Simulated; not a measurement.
# Nb2S2Ge2Se, r2SCAN: a self-consistent calculation at fixed positions

Program: an electronic-structure code (development build), plane waves with its own PAW datasets. The cell is a crystal's, with a point defect. It was generated, and needn't be a real material.

## Input

Lengths are in Å, energies in eV and positions fractional. Keys for the starting density, mixing and convergence are left out.

```yaml
crystal:
  lattice:
    - [3.932556, 0.007566, 0.000521]
    - [0.007566, 3.923589, -0.022044]
    - [0.001152, -0.04875, 8.607837]
  atoms:
    - { symbol: Nb, position: [0.071626, 0.495208, 0.259623] }
    - { symbol: Nb, position: [0.465522, 0.000992, 0.722659] }
    - { symbol: S, position: [0.029014, 0.506504, 0.604163] }
    - { symbol: S, position: [0.498892, 0.975712, 0.382623] }
    - { symbol: Ge, position: [0.012019, 0.010619, 0.995773] }
    - { symbol: Ge, position: [0.47421, 0.525554, 0.004769] }
    - { symbol: Se, position: [0.984455, 0.014792, 0.487045] }
kpoints:
  mp_grid: { grid: [5, 5, 2], shift: [0.5, 0.5, 0.5] }
magnetization:
  spin_polarized: false
scf:
  occupations: { method: fermi_dirac }
  lower_state_search: "off"
hamiltonian:
  pseudopotentials: { kind: paw }
  xc: r2scan
basis:
  ecutwfc: 500
```

## Result

- Free energy: -25017.3958 eV per cell, -3573.9137 eV per atom (its zero depends on the PAW datasets)
- Energy extrapolated to zero smearing: -25017.2997 eV per cell
- Valence electrons: 82
- k-points at the start of the run: 25
- Spin: not polarised

Electrons near each atom are the smooth valence density's integral over a sphere (radii in Å: Nb 1.40, S 1.32, Ge 1.40, Se 1.40). The spheres may overlap, only waves up to 11 Å⁻¹ are summed, and the values aren't ionic charges.

| Atom | Electrons |
|---|---|
| Nb 1 | 11.10 |
| Nb 2 | 11.03 |
| S 3 | 5.64 |
| S 4 | 5.72 |
| Ge 5 | 12.85 |
| Ge 6 | 12.87 |
| Se 7 | 16.06 |

Long-wave Fourier components of the smooth valence density, as its integral over the cell times exp(-iG·r), in electrons:

| h k l | d, Å | Re | Im |
|---|---|---|---|
| 0 0 1 | 8.607 | 0.45 | -1.76 |
| 0 0 2 | 4.304 | 19.3 | 0.14 |
| 1 0 0 | 3.933 | 11.9 | -7.81 |
| 0 1 0 | 3.923 | 12.5 | 0.28 |
| 0 1 -1 | 3.585 | -12.5 | -9.59 |
| 1 0 1 | 3.577 | -12.3 | -13.6 |
| 1 0 -1 | 3.576 | -9.60 | 8.28 |
| 0 1 1 | 3.555 | -12.3 | 12.8 |
| 0 1 -2 | 2.916 | 10.4 | -4.47 |
| 1 0 2 | 2.904 | 10.2 | 3.65 |
| 1 0 -2 | 2.903 | 11.8 | 2.05 |
| 0 1 2 | 2.883 | 10.4 | 4.78 |
| 0 0 3 | 2.869 | 15.0 | -1.65 |
| 1 1 0 | 2.783 | 12.6 | 0.10 |

This state isn't known to be the ground state.
